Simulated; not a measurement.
# Cd2Yb4Se8, PBE: a self-consistent calculation at fixed positions

Program: an electronic-structure code (development build), plane waves with its own PAW datasets. The cell is a crystal's, with a point defect. It was generated, and needn't be a real material.

## Input

Lengths are in Å, energies in eV and positions fractional. Keys for the starting density, mixing and convergence are left out.

```yaml
crystal:
  lattice:
    - [0.021012, 5.402553, 5.556614]
    - [5.707723, -0.113466, 5.691092]
    - [5.799283, 5.628592, -0.205027]
  atoms:
    - { symbol: Cd, position: [0.99947, 0.994451, 0.027331] }
    - { symbol: Cd, position: [0.260643, 0.239943, 0.223229] }
    - { symbol: Yb, position: [0.649334, 0.638972, 0.641539] }
    - { symbol: Yb, position: [0.134406, 0.628702, 0.596321] }
    - { symbol: Yb, position: [0.604076, 0.622068, 0.141048] }
    - { symbol: Se, position: [0.634909, 0.125903, 0.640258] }
    - { symbol: Se, position: [0.401967, 0.331893, 0.371034] }
    - { symbol: Se, position: [0.410122, 0.821012, 0.866947] }
    - { symbol: Se, position: [0.320595, 0.424288, 0.879474] }
    - { symbol: Se, position: [0.868491, 0.386939, 0.876052] }
    - { symbol: Se, position: [0.858308, 0.366956, 0.35467] }
    - { symbol: Yb, position: [0.866821, 0.896969, 0.865769] }
    - { symbol: Se, position: [0.364351, 0.895217, 0.36751] }
    - { symbol: Se, position: [0.871697, 0.895081, 0.398771] }
kpoints:
  mp_grid: { grid: [3, 3, 3], shift: [0.5, 0.0, 0.0] }
magnetization:
  spin_polarized: false
scf:
  occupations: { method: fermi_dirac }
  lower_state_search: "off"
hamiltonian:
  pseudopotentials: { kind: paw }
  xc: pbe
basis:
  ecutwfc: 420
```

## Result

- Free energy: -115448.4110 eV per cell, -8246.3151 eV per atom (its zero depends on the PAW datasets)
- Energy extrapolated to zero smearing: -115448.1420 eV per cell
- Valence electrons: 264
- k-points at the start of the run: 14
- Spin: not polarised

Electrons near each atom are the smooth valence density's integral over a sphere (radii in Å: Cd 1.40, Yb 1.40, Se 1.40). The spheres may overlap, only waves up to 11 Å⁻¹ are summed, and the values aren't ionic charges.

| Atom | Electrons |
|---|---|
| Cd 1 | 18.92 |
| Cd 2 | 19.14 |
| Yb 3 | 22.28 |
| Yb 4 | 22.17 |
| Yb 5 | 22.17 |
| Se 6 | 14.89 |
| Se 7 | 15.06 |
| Se 8 | 15.23 |
| Se 9 | 15.11 |
| Se 10 | 15.17 |
| Se 11 | 15.06 |
| Yb 12 | 22.23 |
| Se 13 | 15.24 |
| Se 14 | 15.17 |

Long-wave Fourier components of the smooth valence density, as its integral over the cell times exp(-iG·r), in electrons:

| h k l | d, Å | Re | Im |
|---|---|---|---|
| 0 0 1 | 6.760 | -1.59 | 8.32 |
| 0 1 0 | 6.617 | -9.58 | 23.9 |
| 1 1 1 | 6.439 | -12.8 | -13.9 |
| 1 0 0 | 6.405 | -4.88 | 15.5 |
| 0 1 1 | 5.742 | -18.6 | -6.73 |
| 1 1 0 | 5.718 | 4.72 | 1.27 |
| 1 0 1 | 5.564 | -9.85 | 10.7 |
| 0 1 -1 | 4.113 | 42.8 | 3.05 |
| 1 0 -1 | 4.075 | 33.0 | -6.09 |
| 1 1 2 | 4.035 | 18.0 | 22.1 |
| 1 2 1 | 4.029 | 30.4 | 18.1 |
| 1 -1 0 | 3.958 | 41.2 | 9.63 |
| 2 1 1 | 3.873 | 19.9 | 6.33 |
| 1 1 -1 | 3.518 | 41.6 | -29.1 |

This state isn't known to be the ground state.
